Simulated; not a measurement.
# Au3Si3Mg3, LDA with spin-orbit coupling: a self-consistent calculation at fixed positions

Program: an electronic-structure code (development build), plane waves with its own PAW datasets. The cell is a known structure type with other elements put in, then strained and with its atoms displaced. It was generated, and needn't be a real material.

## Input

Lengths are in Å, energies in eV and positions fractional. Keys for the starting density, mixing and convergence are left out.

```yaml
crystal:
  lattice:
    - [7.099224, -0.046036, 0.106433]
    - [-3.58948, 6.322433, -0.042205]
    - [0.048734, 0.005822, 3.343955]
  atoms:
    - { symbol: Au, position: [0.99744, 0.010783, 0.957552] }
    - { symbol: Au, position: [0.356115, 0.673237, 0.533352] }
    - { symbol: Au, position: [0.675958, 0.318798, 0.451083] }
    - { symbol: Si, position: [0.332443, 0.013594, 0.533171] }
    - { symbol: Si, position: [0.781471, 0.76485, 0.531862] }
    - { symbol: Si, position: [0.9776, 0.262815, 0.516741] }
    - { symbol: Mg, position: [0.596467, 0.992528, 0.01878] }
    - { symbol: Mg, position: [0.386561, 0.393207, 0.009206] }
    - { symbol: Mg, position: [0.019882, 0.639937, 0.066211] }
kpoints:
  mp_grid: { grid: [3, 3, 5], shift: [0.5, 0.5, 0.0] }
magnetization:
  noncollinear: true
  spin_orbit: true
scf:
  occupations: { method: gaussian, width: 0.1275 }
hamiltonian:
  pseudopotentials: { kind: paw_fr }
  xc: lda
basis:
  ecutwfc: 420
```

## Result

- Free energy: -46235.4160 eV per cell, -5137.2684 eV per atom (its zero depends on the PAW datasets)
- Energy extrapolated to zero smearing: -46235.4040 eV per cell
- Valence electrons: 99
- k-points at the start of the run: 23
- Spin: spinor wavefunctions, with every site's spin moment under 0.01 μB

Electrons near each atom are the smooth valence density's integral over a sphere (radii in Å: Au 1.40, Si 1.40, Mg 1.40). The spheres may overlap, only waves up to 11 Å⁻¹ are summed, and the values aren't ionic charges.

| Atom | Electrons |
|---|---|
| Au 1 | 18.31 |
| Au 2 | 18.04 |
| Au 3 | 18.15 |
| Si 4 | 3.48 |
| Si 5 | 3.57 |
| Si 6 | 3.44 |
| Mg 7 | 9.36 |
| Mg 8 | 9.03 |
| Mg 9 | 9.08 |

Long-wave Fourier components of the smooth valence density, as its integral over the cell times exp(-iG·r), in electrons:

| h k l | d, Å | Re | Im |
|---|---|---|---|
| 0 1 0 | 6.299 | 1.14 | 0.00 |
| 1 -1 0 | 6.217 | -4.32 | 3.19 |
| 1 0 0 | 6.149 | -4.42 | 0.93 |
| 1 -2 0 | 3.635 | 25.3 | 11.4 |
| 1 1 0 | 3.594 | 28.5 | 12.9 |
| 2 -1 0 | 3.548 | 28.9 | -17.4 |
| 0 0 1 | 3.343 | 5.15 | -1.47 |
| 0 2 0 | 3.150 | 3.48 | -1.56 |
| 2 -2 0 | 3.109 | 9.97 | 5.78 |
| 2 0 0 | 3.075 | 11.9 | 2.81 |
| 1 -1 1 | 2.974 | 12.5 | 6.10 |
| 1 0 1 | 2.971 | 22.5 | -1.11 |
| 0 1 1 | 2.957 | 14.1 | 5.19 |
| 0 1 -1 | 2.948 | 20.4 | -4.68 |

This state isn't known to be the ground state.
